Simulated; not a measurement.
# V2Zr2Sb2, PBE: a self-consistent calculation at fixed positions

Program: an electronic-structure code (development build), plane waves with its own PAW datasets. The cell is a known structure type with other elements put in, then strained and with its atoms displaced. It was generated, and needn't be a real material.

## Input

Lengths are in Å, energies in eV and positions fractional. Keys for the starting density, mixing and convergence are left out.

```yaml
crystal:
  lattice:
    - [4.101472, -0.035101, -0.011996]
    - [-0.035101, 4.019291, 0.011859]
    - [-0.023415, 0.023146, 7.87944]
  atoms:
    - { symbol: V, position: [0.93, 0.087081, 0.999064] }
    - { symbol: V, position: [0.496767, 0.460468, 0.97886] }
    - { symbol: Zr, position: [0.481161, 0.980107, 0.610649] }
    - { symbol: Zr, position: [0.946823, 0.446996, 0.389353] }
    - { symbol: Sb, position: [0.473556, 0.014877, 0.250143] }
    - { symbol: Sb, position: [0.040511, 0.421567, 0.690768] }
kpoints:
  mp_grid: { grid: [5, 5, 3], shift: [0.0, 0.5, 0.0] }
magnetization:
  spin_polarized: false
scf:
  occupations: { method: fermi_dirac }
  lower_state_search: "off"
hamiltonian:
  pseudopotentials: { kind: paw }
  xc: pbe
basis:
  ecutwfc: 420
```

## Result

- Free energy: -27160.6654 eV per cell, -4526.7776 eV per atom (its zero depends on the PAW datasets)
- Energy extrapolated to zero smearing: -27160.5803 eV per cell
- Valence electrons: 80
- k-points at the start of the run: 38
- Spin: not polarised

Electrons near each atom are the smooth valence density's integral over a sphere (radii in Å: V 1.40, Zr 1.40, Sb 1.40). The spheres may overlap, only waves up to 11 Å⁻¹ are summed, and the values aren't ionic charges.

| Atom | Electrons |
|---|---|
| V 1 | 12.06 |
| V 2 | 12.02 |
| Zr 3 | 10.10 |
| Zr 4 | 10.22 |
| Sb 5 | 13.33 |
| Sb 6 | 13.57 |

Long-wave Fourier components of the smooth valence density, as its integral over the cell times exp(-iG·r), in electrons:

| h k l | d, Å | Re | Im |
|---|---|---|---|
| 0 0 1 | 7.879 | 2.66 | 0.73 |
| 1 0 0 | 4.101 | -1.52 | 1.21 |
| 0 1 0 | 4.019 | 0.46 | -15.6 |
| 0 0 2 | 3.940 | 3.63 | -4.56 |
| 1 0 -1 | 3.646 | -6.98 | -5.54 |
| 1 0 1 | 3.629 | -1.38 | 12.8 |
| 0 1 1 | 3.588 | 3.79 | -15.1 |
| 0 1 -1 | 3.572 | 0.17 | 6.41 |
| 1 -1 0 | 2.895 | -13.9 | 8.56 |
| 1 0 -2 | 2.849 | 5.72 | 3.71 |
| 1 1 0 | 2.846 | -10.9 | -6.12 |
| 1 0 2 | 2.833 | -2.04 | 9.26 |
| 0 1 2 | 2.821 | -3.29 | -9.84 |
| 0 1 -2 | 2.805 | -3.87 | 4.50 |

This state isn't known to be the ground state.
